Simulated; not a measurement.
# Ag2Fe2O6, PBE0: a self-consistent calculation at fixed positions

Program: an electronic-structure code (development build), plane waves with its own PAW datasets. The cell is a known structure type with other elements put in, at an estimated volume. It was generated, and needn't be a real material.

## Input

Lengths are in Å, energies in eV and positions fractional. Keys for the starting density, mixing and convergence are left out.

```yaml
crystal:
  lattice:
    - [5.147432, 0.0, 0.0]
    - [-2.573716, 4.457809, 0.0]
    - [-2.573716, 1.485933, 4.260512]
  atoms:
    - { symbol: Ag, position: [0.0, 0.0, 0.0] }
    - { symbol: Ag, position: [0.5, 0.5, 0.5] }
    - { symbol: Fe, position: [0.2205, 0.7795, 0.6615] }
    - { symbol: Fe, position: [0.7205, 0.2795, 0.1615] }
    - { symbol: O, position: [0.3974, 0.067, 0.8548] }
    - { symbol: O, position: [0.933, 0.4756, 0.8548] }
    - { symbol: O, position: [0.5244, 0.6026, 0.8548] }
    - { symbol: O, position: [0.433, 0.1026, 0.3548] }
    - { symbol: O, position: [0.0244, 0.567, 0.3548] }
    - { symbol: O, position: [0.8974, 0.9756, 0.3548] }
kpoints:
  mp_grid: { grid: [3, 3, 3], shift: [0, 0, 0] }
magnetization:
  spin_polarized: false
scf:
  occupations: { method: fermi_dirac }
hamiltonian:
  pseudopotentials: { kind: paw }
  xc: pbe0
basis:
  ecutwfc: 420
```

## Result

The hybrid ran on the mesh above. Its free energy and density were then corrected to a 4×4×4 mesh, by adding the change that a PBE run showed between the two meshes.

- Free energy: -27532.1122 eV per cell, -2753.2112 eV per atom (its zero depends on the PAW datasets)
- Valence electrons: 106
- k-points at the start of the run: 6
- Spin: not polarised

Electrons near each atom are the smooth valence density's integral over a sphere (radii in Å: Ag 1.40, Fe 1.40, O 0.95). The spheres may overlap, only waves up to 11 Å⁻¹ are summed, and the values aren't ionic charges.

| Atom | Electrons |
|---|---|
| Ag 1 | 18.23 |
| Ag 2 | 18.23 |
| Fe 3 | 17.45 |
| Fe 4 | 17.45 |
| O 5 | 5.71 |
| O 6 | 5.71 |
| O 7 | 5.71 |
| O 8 | 5.71 |
| O 9 | 5.71 |
| O 10 | 5.71 |

Long-wave Fourier components of the smooth valence density, as its integral over the cell times exp(-iG·r), in electrons:

| h k l | d, Å | Re | Im |
|---|---|---|---|
| 1 0 -1 | 3.656 | -0.40 | 15.5 |
| 0 1 1 | 3.656 | -0.40 | -15.5 |
| 1 -1 0 | 3.656 | -0.40 | -15.5 |
| 0 1 -1 | 2.597 | 33.7 | -8.15 |
| 1 0 1 | 2.597 | 33.7 | 8.15 |
| 1 -1 -2 | 2.597 | 33.7 | -8.15 |
| 1 1 0 | 2.574 | 33.9 | 0.00 |
| 2 -1 -1 | 2.574 | 33.9 | 0.00 |
| 1 -2 -1 | 2.574 | 33.9 | 0.00 |
| 1 1 -1 | 2.203 | -8.01 | -6.09 |
| 2 -1 -2 | 2.203 | 8.01 | 6.09 |
| 1 1 1 | 2.203 | 8.01 | -6.09 |
| 1 -2 0 | 2.203 | 8.01 | -6.09 |
| 1 -2 -2 | 2.203 | -8.01 | -6.09 |

This state isn't known to be the ground state.
